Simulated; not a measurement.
# Cu2Ca3Zn2P3, PBE: a self-consistent calculation at fixed positions

Program: an electronic-structure code (development build), plane waves with its own PAW datasets. The cell is a crystal's, with a point defect. It was generated, and needn't be a real material.

## Input

Lengths are in Å, energies in eV and positions fractional. Keys for the starting density, mixing and convergence are left out.

```yaml
crystal:
  lattice:
    - [4.089845, -0.107713, 0.03481]
    - [-2.138205, 3.620045, 0.017658]
    - [0.126019, 0.146571, 14.685359]
  atoms:
    - { symbol: Cu, position: [0.322896, 0.673366, 0.129759] }
    - { symbol: Cu, position: [0.701778, 0.338551, 0.866458] }
    - { symbol: Ca, position: [0.998957, 0.007592, 0.008696] }
    - { symbol: Zn, position: [0.314265, 0.695713, 0.563533] }
    - { symbol: Zn, position: [0.640723, 0.325096, 0.42958] }
    - { symbol: P, position: [0.331272, 0.663351, 0.865453] }
    - { symbol: P, position: [0.648389, 0.315822, 0.136033] }
    - { symbol: Ca, position: [0.992235, 0.996705, 0.260742] }
    - { symbol: Ca, position: [0.968919, 0.998946, 0.725199] }
    - { symbol: P, position: [0.326913, 0.633307, 0.384471] }
kpoints:
  mp_grid: { grid: [5, 5, 2], shift: [0.0, 0.5, 0.0] }
magnetization:
  spin_polarized: false
scf:
  occupations: { method: fermi_dirac }
  lower_state_search: "off"
hamiltonian:
  pseudopotentials: { kind: paw }
  xc: pbe
basis:
  ecutwfc: 420
```

## Result

- Free energy: -27612.3164 eV per cell, -2761.2316 eV per atom (its zero depends on the PAW datasets)
- Energy extrapolated to zero smearing: -27612.2942 eV per cell
- Valence electrons: 107
- k-points at the start of the run: 26
- Spin: not polarised

Electrons near each atom are the smooth valence density's integral over a sphere (radii in Å: Cu 1.40, Ca 1.40, Zn 1.40, P 1.39). The spheres may overlap, only waves up to 11 Å⁻¹ are summed, and the values aren't ionic charges.

| Atom | Electrons |
|---|---|
| Cu 1 | 18.74 |
| Cu 2 | 18.73 |
| Ca 3 | 8.48 |
| Zn 4 | 10.98 |
| Zn 5 | 11.23 |
| P 6 | 4.64 |
| P 7 | 4.67 |
| Ca 8 | 8.48 |
| Ca 9 | 8.36 |
| P 10 | 4.55 |

Long-wave Fourier components of the smooth valence density, as its integral over the cell times exp(-iG·r), in electrons:

| h k l | d, Å | Re | Im |
|---|---|---|---|
| 0 0 1 | 14.681 | 14.1 | -4.00 |
| 0 0 2 | 7.341 | 2.96 | 2.34 |
| 0 0 3 | 4.894 | -24.4 | -4.55 |
| 0 0 4 | 3.670 | -22.9 | -0.49 |
| 1 -1 0 | 3.627 | -14.3 | 2.79 |
| 0 1 0 | 3.562 | -7.58 | 2.64 |
| 1 -1 1 | 3.526 | 9.60 | -0.90 |
| 1 -1 -1 | 3.517 | -8.83 | 2.94 |
| 0 1 1 | 3.478 | 11.7 | -1.56 |
| 1 0 0 | 3.466 | -5.83 | -1.17 |
| 0 1 -1 | 3.445 | -10.2 | -1.77 |
| 1 0 1 | 3.392 | -9.33 | 5.89 |
| 1 0 -1 | 3.354 | 18.6 | -0.05 |
| 1 -1 2 | 3.259 | 18.1 | -2.47 |

This state isn't known to be the ground state.
